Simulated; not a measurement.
# Zr2B, a composed functional: a self-consistent calculation at fixed positions

Program: an electronic-structure code (development build), plane waves with its own PAW datasets. The cell is a known structure type with other elements put in, then strained and with its atoms displaced. It was generated, and needn't be a real material.

## Input

Lengths are in Å, energies in eV and positions fractional. Keys for the starting density, mixing and convergence are left out.

```yaml
crystal:
  lattice:
    - [-0.011901, 3.095578, 0.005709]
    - [3.149594, -0.011901, -0.020568]
    - [1.602702, 1.532442, -5.116194]
  atoms:
    - { symbol: Zr, position: [0.304415, 0.334544, 0.301195] }
    - { symbol: Zr, position: [0.70238, 0.653824, 0.666447] }
    - { symbol: B, position: [0.040116, 0.016131, 0.942756] }
kpoints:
  mp_grid: { grid: [6, 6, 4], shift: [0.0, 0.0, 0.5] }
magnetization:
  spin_polarized: false
scf:
  occupations: { method: fermi_dirac }
  lower_state_search: "off"
hamiltonian:
  pseudopotentials: { kind: paw }
  xc: { exchange: { slater: 0.58, rpw86: 0.42 }, correlation: lyp }
basis:
  ecutwfc: 420
```

## Result

- Free energy: -8372.2556 eV per cell, -2790.7519 eV per atom (its zero depends on the PAW datasets)
- Energy extrapolated to zero smearing: -8372.2197 eV per cell
- Valence electrons: 27
- k-points at the start of the run: 72
- Spin: not polarised

Electrons near each atom are the smooth valence density's integral over a sphere (radii in Å: Zr 1.40, B 1.15). The spheres may overlap, only waves up to 11 Å⁻¹ are summed, and the values aren't ionic charges.

| Atom | Electrons |
|---|---|
| Zr 1 | 10.25 |
| Zr 2 | 10.34 |
| B 3 | 2.48 |

Long-wave Fourier components of the smooth valence density, as its integral over the cell times exp(-iG·r), in electrons:

| h k l | d, Å | Re | Im |
|---|---|---|---|
| 0 0 1 | 5.108 | -5.38 | 0.06 |
| 0 1 1 | 3.021 | -5.13 | -0.57 |
| 0 1 0 | 2.998 | -5.00 | -0.35 |
| 1 0 0 | 2.966 | -2.34 | -0.25 |
| 1 0 1 | 2.959 | -7.22 | -0.57 |
| 0 0 2 | 2.554 | -5.47 | -0.58 |
| 0 1 2 | 2.328 | 8.60 | 2.39 |
| 0 1 -1 | 2.297 | 8.67 | -0.85 |
| 1 0 -1 | 2.295 | 8.61 | -1.43 |
| 1 0 2 | 2.287 | 7.93 | 1.67 |
| 1 -1 0 | 2.216 | 7.95 | -0.52 |
| 1 1 1 | 2.199 | 7.77 | 0.84 |
| 1 -1 -1 | 2.042 | -3.54 | 0.41 |
| 1 1 2 | 2.025 | -0.60 | -0.06 |

This state isn't known to be the ground state.
